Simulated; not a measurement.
# SrGaSiH, PBE: a self-consistent calculation at fixed positions

Program: an electronic-structure code (development build), plane waves with its own PAW datasets. The cell is a crystal's, with a point defect. It was generated, and needn't be a real material.

## Input

Lengths are in Å, energies in eV and positions fractional. Keys for the starting density, mixing and convergence are left out.

```yaml
crystal:
  lattice:
    - [2.116281, 3.665911, -0.001537]
    - [-2.114126, 3.664667, 5.9e-05]
    - [-0.001906, -0.001019, 5.053585]
  atoms:
    - { symbol: Sr, position: [0.985778, 0.980674, 0.999898] }
    - { symbol: Ga, position: [0.665248, 0.671659, 0.576857] }
    - { symbol: Si, position: [0.627399, 0.677171, 0.924522] }
    - { symbol: H, position: [0.340325, 0.272773, 0.425863] }
kpoints:
  mp_grid: { grid: [5, 5, 4], shift: [0.0, 0.0, 0.0] }
magnetization:
  spin_polarized: false
scf:
  occupations: { method: fermi_dirac }
  lower_state_search: "off"
hamiltonian:
  pseudopotentials: { kind: paw }
  xc: pbe
basis:
  ecutwfc: 420
```

## Result

- Free energy: -7971.4719 eV per cell, -1992.8680 eV per atom (its zero depends on the PAW datasets)
- Energy extrapolated to zero smearing: -7971.4634 eV per cell
- Valence electrons: 28
- k-points at the start of the run: 51
- Spin: not polarised

Electrons near each atom are the smooth valence density's integral over a sphere (radii in Å: Sr 1.40, Ga 1.40, Si 1.40, H 0.66). The spheres may overlap, only waves up to 11 Å⁻¹ are summed, and the values aren't ionic charges.

| Atom | Electrons |
|---|---|
| Sr 1 | 8.47 |
| Ga 2 | 12.46 |
| Si 3 | 4.63 |
| H 4 | 0.51 |

Long-wave Fourier components of the smooth valence density, as the integral over the cell of the density times exp(-iG·r), in electrons:

| h k l | d, Å | Re | Im |
|---|---|---|---|
| 0 0 1 | 5.054 | -0.98 | 6.16 |
| 1 1 0 | 3.665 | -0.90 | -8.52 |
| 1 0 0 | 3.665 | -1.16 | 9.72 |
| 0 1 0 | 3.663 | -0.03 | 10.3 |
| 1 0 -1 | 2.968 | 12.5 | -2.80 |
| 1 1 -1 | 2.968 | 4.41 | 8.57 |
| 0 1 1 | 2.966 | 3.41 | -7.16 |
| 1 1 1 | 2.966 | 13.0 | 4.25 |
| 1 0 1 | 2.966 | 3.97 | -7.57 |
| 0 1 -1 | 2.965 | 12.5 | -2.73 |
| 0 0 2 | 2.527 | 8.80 | -5.73 |
| 2 1 0 | 2.116 | 10.2 | 0.84 |
| 1 2 0 | 2.115 | 10.1 | 0.76 |
| 1 -1 0 | 2.115 | 10.3 | 0.08 |

This state isn't known to be the ground state.
